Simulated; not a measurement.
# O6Ca2Pt2, r2SCAN: a self-consistent calculation at fixed positions

Program: an electronic-structure code (development build), plane waves with its own PAW datasets. The cell is strained, with displaced atoms. It was generated, and needn't be a real material.

## Input

Lengths are in Å, energies in eV and positions fractional. Keys for the starting density, mixing and convergence are left out.

```yaml
crystal:
  lattice:
    - [3.135602, -0.000584, -0.000832]
    - [1.568728, -4.960929, -0.000534]
    - [0.001956, -0.000175, -7.36735]
  atoms:
    - { symbol: O, position: [0.907051, 0.170295, 0.746119] }
    - { symbol: O, position: [0.077871, 0.820034, 0.243454] }
    - { symbol: Ca, position: [0.243043, 0.49786, 0.747839] }
    - { symbol: Ca, position: [0.73844, 0.520873, 0.25266] }
    - { symbol: O, position: [0.61442, 0.76482, 0.957182] }
    - { symbol: O, position: [0.374413, 0.24599, 0.459523] }
    - { symbol: O, position: [0.380539, 0.248027, 0.043488] }
    - { symbol: O, position: [0.623749, 0.751767, 0.540052] }
    - { symbol: Pt, position: [0.018217, 0.992842, 0.995857] }
    - { symbol: Pt, position: [0.980238, 0.009069, 0.50208] }
kpoints:
  mp_grid: { grid: [6, 4, 3], shift: [0.5, 0.5, 0.0] }
magnetization:
  spin_polarized: false
scf:
  occupations: { method: fermi_dirac, width: 0.1214 }
  lower_state_search: "off"
hamiltonian:
  pseudopotentials: { kind: paw }
  xc: r2scan
basis:
  ecutwfc: 500
```

## Result

- Free energy: -32130.1413 eV per cell, -3213.0141 eV per atom (its zero depends on the PAW datasets)
- Energy extrapolated to zero smearing: -32130.1409 eV per cell
- Valence electrons: 92
- k-points at the start of the run: 36
- Spin: not polarised

Electrons near each atom are the smooth valence density's integral over a sphere (radii in Å: O 0.95, Ca 1.40, Pt 1.40). The spheres may overlap, only waves up to 11 Å⁻¹ are summed, and the values aren't ionic charges.

| Atom | Electrons |
|---|---|
| O 1 | 5.78 |
| O 2 | 5.76 |
| Ca 3 | 8.63 |
| Ca 4 | 8.73 |
| O 5 | 5.80 |
| O 6 | 5.76 |
| O 7 | 5.71 |
| O 8 | 5.73 |
| Pt 9 | 17.58 |
| Pt 10 | 17.51 |

Long-wave Fourier components of the smooth valence density, as the integral over the cell of the density times exp(-iG·r), in electrons:

| h k l | d, Å | Re | Im |
|---|---|---|---|
| 0 0 1 | 7.367 | -0.21 | 0.58 |
| 0 1 0 | 4.961 | 19.4 | 0.86 |
| 0 1 1 | 4.115 | 5.51 | 2.45 |
| 0 1 -1 | 4.115 | -4.34 | 0.76 |
| 0 0 2 | 3.684 | 18.9 | -0.31 |
| 1 1 0 | 2.990 | 15.2 | 0.64 |
| 1 0 0 | 2.990 | 15.6 | 0.31 |
| 0 1 2 | 2.958 | 28.3 | -0.68 |
| 0 1 -2 | 2.957 | 28.7 | -1.08 |
| 1 1 1 | 2.771 | -2.72 | -0.21 |
| 1 0 1 | 2.771 | 2.97 | -1.78 |
| 1 1 -1 | 2.770 | 3.04 | -1.70 |
| 1 0 -1 | 2.770 | -3.31 | -3.35 |
| 0 2 0 | 2.480 | 6.53 | -1.07 |

This state isn't known to be the ground state.
